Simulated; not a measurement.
# P2Ag6O8, a composed functional: a self-consistent calculation at fixed positions

Program: an electronic-structure code (development build), plane waves with its own PAW datasets. The cell matches entry 1010324 of the Crystallography Open Database, at 1.041 times its volume per atom.

## Input

Lengths are in Å, energies in eV and positions fractional. Keys for the starting density, mixing and convergence are left out.

```yaml
crystal:
  lattice:
    - [6.076116, 0.0, 0.0]
    - [0.0, 6.076116, 0.0]
    - [0.0, 0.0, 6.076116]
  atoms:
    - { symbol: P, position: [0.0, 0.0, 0.0] }
    - { symbol: P, position: [0.5, 0.5, 0.5] }
    - { symbol: Ag, position: [0.5, 0.25, 0.0] }
    - { symbol: Ag, position: [0.75, 0.0, 0.5] }
    - { symbol: Ag, position: [0.5, 0.75, 0.0] }
    - { symbol: Ag, position: [0.25, 0.0, 0.5] }
    - { symbol: Ag, position: [0.0, 0.5, 0.25] }
    - { symbol: Ag, position: [0.0, 0.5, 0.75] }
    - { symbol: O, position: [0.345, 0.345, 0.345] }
    - { symbol: O, position: [0.845, 0.155, 0.155] }
    - { symbol: O, position: [0.655, 0.655, 0.345] }
    - { symbol: O, position: [0.155, 0.845, 0.155] }
    - { symbol: O, position: [0.345, 0.655, 0.655] }
    - { symbol: O, position: [0.845, 0.845, 0.845] }
    - { symbol: O, position: [0.655, 0.345, 0.655] }
    - { symbol: O, position: [0.155, 0.155, 0.845] }
kpoints:
  mp_grid: { grid: [3, 3, 3], shift: [0.0, 0.0, 0.0] }
magnetization:
  spin_polarized: false
scf:
  occupations: { method: methfessel_paxton, width: 0.2604 }
  lower_state_search: "off"
hamiltonian:
  pseudopotentials: { kind: paw }
  xc: { exchange: rpbe, correlation: none }
basis:
  ecutwfc: 420
```

## Result

- Free energy: -51156.7973 eV per cell, -3197.2998 eV per atom (its zero depends on the PAW datasets)
- Energy extrapolated to zero smearing: -51156.8038 eV per cell
- Valence electrons: 172
- k-points at the start of the run: 4
- Spin: not polarised

Electrons near each atom are the smooth valence density's integral over a sphere (radii in Å: P 1.39, Ag 1.40, O 0.95). The spheres may overlap, only waves up to 11 Å⁻¹ are summed, and the values aren't ionic charges.

| Atom | Electrons |
|---|---|
| P 1 | 8.01 |
| P 2 | 8.01 |
| Ag 3 | 17.92 |
| Ag 4 | 17.92 |
| Ag 5 | 17.92 |
| Ag 6 | 17.92 |
| Ag 7 | 17.92 |
| Ag 8 | 17.92 |
| O 9 | 5.78 |
| O 10 | 5.78 |
| O 11 | 5.78 |
| O 12 | 5.78 |
| O 13 | 5.78 |
| O 14 | 5.78 |
| O 15 | 5.78 |
| O 16 | 5.78 |

Long-wave Fourier components of the smooth valence density, as its integral over the cell times exp(-iG·r), in electrons:

| h k l | d, Å | Re | Im |
|---|---|---|---|
| 0 1 1 | 4.296 | -12.0 | 0.00 |
| 0 1 -1 | 4.296 | -12.0 | 0.00 |
| 1 0 1 | 4.296 | -12.0 | 0.00 |
| 1 0 -1 | 4.296 | -12.0 | 0.00 |
| 1 1 0 | 4.296 | -12.0 | 0.00 |
| 1 -1 0 | 4.296 | -12.0 | 0.00 |
| 0 0 2 | 3.038 | 15.6 | 0.00 |
| 0 2 0 | 3.038 | 15.6 | 0.00 |
| 2 0 0 | 3.038 | 15.6 | 0.00 |
| 0 1 2 | 2.717 | 47.0 | 0.00 |
| 0 1 -2 | 2.717 | 47.0 | 0.00 |
| 0 2 1 | 2.717 | -47.0 | 0.00 |
| 0 2 -1 | 2.717 | -47.0 | 0.00 |
| 1 0 2 | 2.717 | -47.0 | 0.00 |

This state isn't known to be the ground state.
